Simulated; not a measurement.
# Re2Al2B2, r2SCAN with spin-orbit coupling: a self-consistent calculation at fixed positions

Program: an electronic-structure code (development build), plane waves with its own PAW datasets. The cell is a known structure type with other elements put in, at an estimated volume. It was generated, and needn't be a real material.

## Input

Lengths are in Å, energies in eV and positions fractional. Keys for the starting density, mixing and convergence are left out.

```yaml
crystal:
  lattice:
    - [2.937146, 0.0, 0.0]
    - [0.0, 2.937146, 0.0]
    - [0.0, 0.0, 7.405852]
  atoms:
    - { symbol: Re, position: [0.75, 0.75, 0.73063], spin: 2, spin_axis: [0.0, 0.0, 1.0] }
    - { symbol: Re, position: [0.25, 0.25, 0.26937], spin: 2, spin_axis: [0.0, 0.0, 1.0] }
    - { symbol: Al, position: [0.25, 0.25, 0.9146] }
    - { symbol: Al, position: [0.75, 0.75, 0.0854] }
    - { symbol: B, position: [0.75, 0.75, 0.4152] }
    - { symbol: B, position: [0.25, 0.25, 0.5848] }
kpoints:
  mp_grid: { grid: [6, 6, 3], shift: [0.0, 0.0, 0.5] }
magnetization:
  noncollinear: true
  spin_orbit: true
scf:
  occupations: { method: fermi_dirac }
hamiltonian:
  pseudopotentials: { kind: paw_fr }
  xc: r2scan
basis:
  ecutwfc: 500
```

## Result

- Free energy: -23104.6229 eV per cell, -3850.7705 eV per atom (its zero depends on the PAW datasets)
- Energy extrapolated to zero smearing: -23104.5478 eV per cell
- Valence electrons: 42
- k-points at the start of the run: 20
- Spin: spinor wavefunctions, with every site's spin moment under 0.01 μB

Electrons near each atom are the smooth valence density's integral over a sphere (radii in Å: Re 1.40, Al 1.40, B 1.15). The spheres may overlap, only waves up to 11 Å⁻¹ are summed, and the values aren't ionic charges.

| Atom | Electrons |
|---|---|
| Re 1 | 14.23 |
| Re 2 | 14.23 |
| Al 3 | 3.35 |
| Al 4 | 3.35 |
| B 5 | 2.85 |
| B 6 | 2.85 |

Long-wave Fourier components of the smooth valence density, as its integral over the cell times exp(-iG·r), in electrons:

| h k l | d, Å | Re | Im |
|---|---|---|---|
| 0 0 1 | 7.406 | -3.77 | 0.00 |
| 0 0 2 | 3.703 | -16.7 | 0.00 |
| 0 1 1 | 2.730 | -13.2 | 0.00 |
| 0 1 -1 | 2.730 | 13.2 | 0.00 |
| 1 0 1 | 2.730 | -13.2 | 0.00 |
| 1 0 -1 | 2.730 | 13.2 | 0.00 |
| 0 0 3 | 2.469 | 4.54 | 0.00 |
| 0 1 2 | 2.301 | 1.48 | 0.00 |
| 0 1 -2 | 2.301 | -1.48 | 0.00 |
| 1 0 2 | 2.301 | 1.48 | 0.00 |
| 1 0 -2 | 2.301 | -1.48 | 0.00 |
| 1 1 0 | 2.077 | -10.6 | 0.00 |
| 1 -1 0 | 2.077 | 10.6 | 0.00 |
| 1 1 1 | 2.000 | 2.07 | 0.00 |

This state isn't known to be the ground state.
